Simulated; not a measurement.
# Al4Ce, r2SCAN: a self-consistent calculation at fixed positions

Program: an electronic-structure code (development build), plane waves with its own PAW datasets. The cell is a known structure type with other elements put in, then strained and with its atoms displaced. It was generated, and needn't be a real material.

## Input

Lengths are in Å, energies in eV and positions fractional. Keys for the starting density, mixing and convergence are left out.

```yaml
crystal:
  lattice:
    - [0.065151, 4.362171, -0.001549]
    - [4.468608, 0.065151, -0.031872]
    - [2.30664, 2.215593, -5.19958]
  atoms:
    - { symbol: Al, position: [0.75331, 0.283417, 0.483762] }
    - { symbol: Al, position: [0.168427, 0.724633, 0.51817] }
    - { symbol: Al, position: [0.450717, 0.45837, 0.194123] }
    - { symbol: Al, position: [0.525301, 0.620776, 0.839092] }
    - { symbol: Ce, position: [0.032612, 0.999448, 0.982537] }
kpoints:
  mp_grid: { grid: [5, 5, 4], shift: [0.0, 0.0, 0.0] }
magnetization:
  spin_polarized: false
scf:
  occupations: { method: fermi_dirac }
  lower_state_search: "off"
hamiltonian:
  pseudopotentials: { kind: paw }
  xc: r2scan
basis:
  ecutwfc: 500
```

## Result

- Free energy: -8749.6010 eV per cell, -1749.9202 eV per atom (its zero depends on the PAW datasets)
- Energy extrapolated to zero smearing: -8749.4957 eV per cell
- Valence electrons: 24
- k-points at the start of the run: 51
- Spin: not polarised

Electrons near each atom are the smooth valence density's integral over a sphere (radii in Å: Al 1.40, Ce 1.40). The spheres may overlap, only waves up to 11 Å⁻¹ are summed, and the values aren't ionic charges.

| Atom | Electrons |
|---|---|
| Al 1 | 2.06 |
| Al 2 | 2.03 |
| Al 3 | 2.60 |
| Al 4 | 2.57 |
| Ce 5 | 9.36 |

Long-wave Fourier components of the smooth valence density, as its integral over the cell times exp(-iG·r), in electrons:

| h k l | d, Å | Re | Im |
|---|---|---|---|
| 0 0 1 | 5.183 | 6.51 | 0.79 |
| 0 1 1 | 4.124 | 5.07 | 1.60 |
| 0 1 0 | 4.080 | 4.17 | 0.65 |
| 1 0 1 | 4.020 | 4.73 | -0.72 |
| 1 0 0 | 4.019 | 4.77 | -1.44 |
| 1 1 1 | 3.167 | 4.94 | -1.11 |
| 1 -1 0 | 3.075 | 4.51 | -0.96 |
| 0 1 2 | 2.753 | 3.75 | 0.83 |
| 1 1 2 | 2.716 | 4.31 | 0.18 |
| 0 1 -1 | 2.713 | 3.79 | -0.39 |
| 1 0 2 | 2.709 | 3.83 | 0.04 |
| 1 0 -1 | 2.708 | 3.08 | -1.26 |
| 1 1 0 | 2.690 | 4.43 | -0.70 |
| 1 -1 -1 | 2.656 | 4.10 | -0.78 |

This state isn't known to be the ground state.
